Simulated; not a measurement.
# BPd, a composed functional: a self-consistent calculation at fixed positions

Program: an electronic-structure code (development build), plane waves with its own PAW datasets. The cell is a known structure type with other elements put in, then strained and with its atoms displaced. It was generated, and needn't be a real material.

## Input

Lengths are in Å, energies in eV and positions fractional. Keys for the starting density, mixing and convergence are left out.

```yaml
crystal:
  lattice:
    - [2.679465, 0.011723, -0.005205]
    - [0.011723, 2.727141, -0.006636]
    - [-0.005205, -0.006636, 2.697339]
  atoms:
    - { symbol: B, position: [0.003595, 0.039207, 0.016069] }
    - { symbol: Pd, position: [0.629465, 0.558387, 0.484218], spin: 1.0 }
kpoints:
  mp_grid: { grid: [4, 4, 4], shift: [0, 0, 0] }
magnetization:
  spin_polarized: true
scf:
  occupations: { method: fermi_dirac }
hamiltonian:
  pseudopotentials: { kind: paw }
  xc:
    exchange: pbe
    correlation: pbe
    exx: { coeff: 0.207, omega: 0.273 }
basis:
  ecutwfc: 420
```

## Result

The hybrid ran on the mesh above. Its free energy and density were then corrected to a 7×7×7 mesh, by adding the change that a PBE run showed between the two meshes.

- Free energy: -7129.6540 eV per cell, -3564.8270 eV per atom (its zero depends on the PAW datasets)
- Valence electrons: 21
- k-points at the start of the run: 36
- Spin: collinear, with every site's spin moment under 0.01 μB

Electrons near each atom are the smooth valence density's integral over a sphere (radii in Å: B 1.15, Pd 1.40). The spheres may overlap, only waves up to 11 Å⁻¹ are summed, and the values aren't ionic charges.

| Atom | Electrons |
|---|---|
| B 1 | 2.85 |
| Pd 2 | 17.99 |

Long-wave Fourier components of the smooth valence density, as its integral over the cell times exp(-iG·r), in electrons:

| h k l | d, Å | Re | Im |
|---|---|---|---|
| 0 1 0 | 2.727 | -8.97 | 3.60 |
| 0 0 1 | 2.697 | -9.52 | -1.18 |
| 1 0 0 | 2.679 | -6.16 | 7.71 |
| 0 1 -1 | 1.922 | 6.52 | -3.16 |
| 1 1 0 | 1.920 | 2.95 | -6.46 |
| 0 1 1 | 1.913 | 6.94 | -1.93 |
| 1 0 -1 | 1.905 | 4.48 | -5.35 |
| 1 -1 0 | 1.903 | 6.44 | -2.85 |
| 1 0 1 | 1.897 | 5.44 | -4.46 |
| 1 1 -1 | 1.569 | -1.29 | 4.50 |
| 1 1 1 | 1.559 | -2.12 | 4.07 |
| 1 -1 1 | 1.556 | -4.27 | 1.58 |
| 1 -1 -1 | 1.554 | -3.89 | 2.41 |
| 0 2 0 | 1.363 | 2.38 | -2.15 |

This state isn't known to be the ground state.
